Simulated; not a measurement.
# Se2CrAg, a composed functional: a self-consistent calculation at fixed positions

Program: an electronic-structure code (development build), plane waves with its own PAW datasets. The cell is strained, with displaced atoms. It was generated, and needn't be a real material.

## Input

Lengths are in Å, energies in eV and positions fractional. Keys for the starting density, mixing and convergence are left out.

```yaml
crystal:
  lattice:
    - [3.858541, -0.105734, -0.002698]
    - [-2.020839, 3.226594, -0.003245]
    - [-1.964964, 1.100611, 6.884496]
  atoms:
    - { symbol: Se, position: [0.068405, 0.822628, 0.383452], spin: 0.0 }
    - { symbol: Cr, position: [0.711986, 0.256403, 0.197996], spin: 3.0 }
    - { symbol: Ag, position: [0.224223, 0.644506, 0.829657], spin: 0.0 }
    - { symbol: Se, position: [0.161728, 0.053546, 0.004058], spin: 0.0 }
kpoints:
  mp_grid: { grid: [3, 4, 2], shift: [0, 0, 0] }
magnetization:
  spin_polarized: true
scf:
  occupations: { method: fermi_dirac }
hamiltonian:
  pseudopotentials: { kind: paw }
  xc:
    exchange: hjs_pbesol
    correlation: pbesol
    exx: { coeff: 0.349, omega: 0.298 }
basis:
  ecutwfc: 420
```

## Result

The hybrid ran on the mesh above. Its free energy and density were then corrected to a 6×6×3 mesh, by adding the change that a PBEsol run showed between the two meshes.

- Free energy: -21798.4528 eV per cell, -5449.6132 eV per atom (its zero depends on the PAW datasets)
- Valence electrons: 65
- k-points at the start of the run: 14
- Spin: collinear
- Total spin moment of the cell: about 3.0 μB

Electrons near each atom are the smooth valence density's integral over a sphere (radii in Å: Se 1.40, Cr 1.40, Ag 1.40). The spheres may overlap, only waves up to 11 Å⁻¹ are summed, and the values aren't ionic charges. The spin moments are the program's own, from other spheres that don't overlap.

| Atom | Electrons | Spin moment, μB |
|---|---|---|
| Se 1 | 15.12 | -0.23 |
| Cr 2 | 13.72 | 2.83 |
| Ag 3 | 18.35 | -0.02 |
| Se 4 | 15.90 | -0.10 |

Long-wave Fourier components of the smooth valence density, as its integral over the cell times exp(-iG·r), in electrons:

| h k l | d, Å | Re | Im |
|---|---|---|---|
| 0 0 1 | 6.885 | 16.1 | -7.04 |
| 0 0 2 | 3.442 | -2.39 | 16.6 |
| 1 -1 -1 | 3.334 | 16.3 | 5.30 |
| 1 -1 0 | 3.211 | -11.8 | -14.9 |
| 1 0 0 | 3.174 | 15.9 | -17.8 |
| 0 1 0 | 3.135 | 7.08 | 6.94 |
| 1 0 -1 | 3.071 | -18.0 | -6.27 |
| 0 1 1 | 3.028 | -8.33 | -19.2 |
| 1 -1 -2 | 2.827 | 17.1 | -4.97 |
| 1 0 1 | 2.725 | 13.9 | -11.0 |
| 0 1 -1 | 2.705 | 13.0 | 0.75 |
| 1 -1 1 | 2.615 | -13.8 | 1.59 |
| 1 0 -2 | 2.540 | -11.1 | -20.5 |
| 0 1 2 | 2.511 | -7.58 | -2.13 |

This state isn't known to be the ground state.
